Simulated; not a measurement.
# Ba2PdO3, r2SCAN +U with spin-orbit coupling: a self-consistent calculation at fixed positions

Program: an electronic-structure code (development build), plane waves with its own PAW datasets. The cell is strained, with displaced atoms. It was generated, and needn't be a real material.

## Input

Lengths are in Å, energies in eV and positions fractional. Keys for the starting density, mixing and convergence are left out.

```yaml
crystal:
  lattice:
    - [0.034948, 0.002139, 3.749162]
    - [-0.025299, -3.952331, -0.002275]
    - [6.469873, 2.016439, -1.812701]
  atoms:
    - { symbol: Ba, position: [0.338138, 0.337903, 0.713114] }
    - { symbol: Ba, position: [0.641227, 0.597235, 0.295536] }
    - { symbol: Pd, position: [0.018151, 0.997428, 0.014023], spin: 1, spin_axis: [0.92228, 0.28744, -0.2584] }
    - { symbol: O, position: [0.040674, 0.55276, 0.028111] }
    - { symbol: O, position: [0.127604, 0.163955, 0.278716] }
    - { symbol: O, position: [0.879789, 0.829659, 0.707418] }
kpoints:
  mp_grid: { grid: [5, 5, 3], shift: [0.0, 0.5, 0.0] }
magnetization:
  noncollinear: true
  spin_orbit: true
scf:
  occupations: { method: fermi_dirac }
hamiltonian:
  pseudopotentials: { kind: paw_fr }
  xc: r2scan
  hubbard:
    projectors: all-electron-ortho-atomic
    sites: [{ species: Pd, l: d, u: 4.48, j: 0.74 }]
basis:
  ecutwfc: 500
```

## Result

- Free energy: -20587.8787 eV per cell, -3431.3131 eV per atom (its zero depends on the PAW datasets)
- Energy extrapolated to zero smearing: -20587.8786 eV per cell
- Valence electrons: 56
- k-points at the start of the run: 75
- Spin: spinor wavefunctions, with every site's spin moment under 0.01 μB

Electrons near each atom are the smooth valence density's integral over a sphere (radii in Å: Ba 1.40, Pd 1.40, O 0.95). The spheres may overlap, only waves up to 11 Å⁻¹ are summed, and the values aren't ionic charges.

| Atom | Electrons |
|---|---|
| Ba 1 | 7.45 |
| Ba 2 | 7.52 |
| Pd 3 | 18.63 |
| O 4 | 5.84 |
| O 5 | 5.90 |
| O 6 | 5.72 |

Eigenvalues of the Hubbard occupation matrices (spin and orbital together):

- Pd 3 4d: 0.50 0.50 0.93 0.93 0.98 0.98 0.99 0.99 0.99 0.99

Long-wave Fourier components of the smooth valence density, as its integral over the cell times exp(-iG·r), in electrons:

| h k l | d, Å | Re | Im |
|---|---|---|---|
| 0 0 1 | 6.473 | 15.3 | -2.43 |
| 0 1 -1 | 3.793 | 10.9 | 0.73 |
| 0 1 0 | 3.767 | 7.13 | 0.68 |
| 1 0 0 | 3.619 | 19.6 | -3.23 |
| 1 0 -1 | 3.583 | 17.4 | -1.66 |
| 0 0 2 | 3.237 | 0.97 | -4.13 |
| 0 1 -2 | 2.933 | 5.41 | 4.16 |
| 0 1 1 | 2.896 | 4.45 | 1.81 |
| 1 0 1 | 2.857 | 13.2 | -3.98 |
| 1 0 -2 | 2.804 | 12.4 | 2.62 |
| 1 -1 0 | 2.721 | 20.1 | -2.83 |
| 1 1 -1 | 2.719 | 20.6 | 2.81 |
| 1 -1 1 | 2.529 | 4.19 | -1.40 |
| 1 1 0 | 2.511 | 3.47 | 0.98 |

This state isn't known to be the ground state.
